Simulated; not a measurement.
# Cd6Lu2, a composed functional: a self-consistent calculation at fixed positions

Program: an electronic-structure code (development build), plane waves with its own PAW datasets. The cell is strained, with displaced atoms. It was generated, and needn't be a real material.

## Input

Lengths are in Å, energies in eV and positions fractional. Keys for the starting density, mixing and convergence are left out.

```yaml
crystal:
  lattice:
    - [3.585219, 5.355927, -0.009089]
    - [3.525383, -5.315304, -0.022794]
    - [0.021305, -0.006217, -4.8764]
  atoms:
    - { symbol: Cd, position: [0.289769, 0.116642, 0.778485] }
    - { symbol: Cd, position: [0.729687, 0.890913, 0.238926] }
    - { symbol: Cd, position: [0.126779, 0.300633, 0.26889] }
    - { symbol: Cd, position: [0.884273, 0.695647, 0.743686] }
    - { symbol: Lu, position: [0.387651, 0.684064, 0.719307] }
    - { symbol: Lu, position: [0.595782, 0.356145, 0.277479] }
    - { symbol: Cd, position: [0.799562, 0.147866, 0.777242] }
    - { symbol: Cd, position: [0.20487, 0.819258, 0.209181] }
kpoints:
  mp_grid: { grid: [3, 3, 4], shift: [0.5, 0.0, 0.0] }
magnetization:
  spin_polarized: false
scf:
  occupations: { method: fermi_dirac, width: 0.0817 }
  lower_state_search: "off"
hamiltonian:
  pseudopotentials: { kind: paw }
  xc: { exchange: r2scan, correlation: pbesol }
basis:
  ecutwfc: 500
```

## Result

- Free energy: -79173.5738 eV per cell, -9896.6967 eV per atom (its zero depends on the PAW datasets)
- Energy extrapolated to zero smearing: -79173.5443 eV per cell
- Valence electrons: 170
- k-points at the start of the run: 19
- Spin: not polarised

Electrons near each atom are the smooth valence density's integral over a sphere (radii in Å: Cd 1.40, Lu 1.40). The spheres may overlap, only waves up to 11 Å⁻¹ are summed, and the values aren't ionic charges.

| Atom | Electrons |
|---|---|
| Cd 1 | 18.86 |
| Cd 2 | 18.87 |
| Cd 3 | 18.81 |
| Cd 4 | 18.80 |
| Lu 5 | 22.79 |
| Lu 6 | 22.75 |
| Cd 7 | 18.81 |
| Cd 8 | 18.85 |

Long-wave Fourier components of the smooth valence density, as its integral over the cell times exp(-iG·r), in electrons:

| h k l | d, Å | Re | Im |
|---|---|---|---|
| 1 0 0 | 5.948 | -5.68 | -2.49 |
| 0 1 0 | 5.886 | 11.0 | 4.01 |
| 1 -1 0 | 5.335 | 3.87 | 0.54 |
| 0 0 1 | 4.876 | 0.99 | 0.13 |
| 1 0 1 | 3.782 | 7.87 | -0.68 |
| 0 1 1 | 3.771 | -5.29 | 6.56 |
| 1 0 -1 | 3.760 | 1.93 | -2.16 |
| 0 1 -1 | 3.739 | 26.0 | -5.25 |
| 1 -1 -1 | 3.604 | 1.97 | 3.31 |
| 1 -1 1 | 3.595 | -7.54 | -9.63 |
| 1 1 0 | 3.555 | 13.8 | 2.58 |
| 2 -1 0 | 3.196 | -1.84 | 9.45 |
| 1 -2 0 | 3.167 | 2.33 | 16.9 |
| 2 0 0 | 2.974 | -36.9 | 4.52 |

This state isn't known to be the ground state.
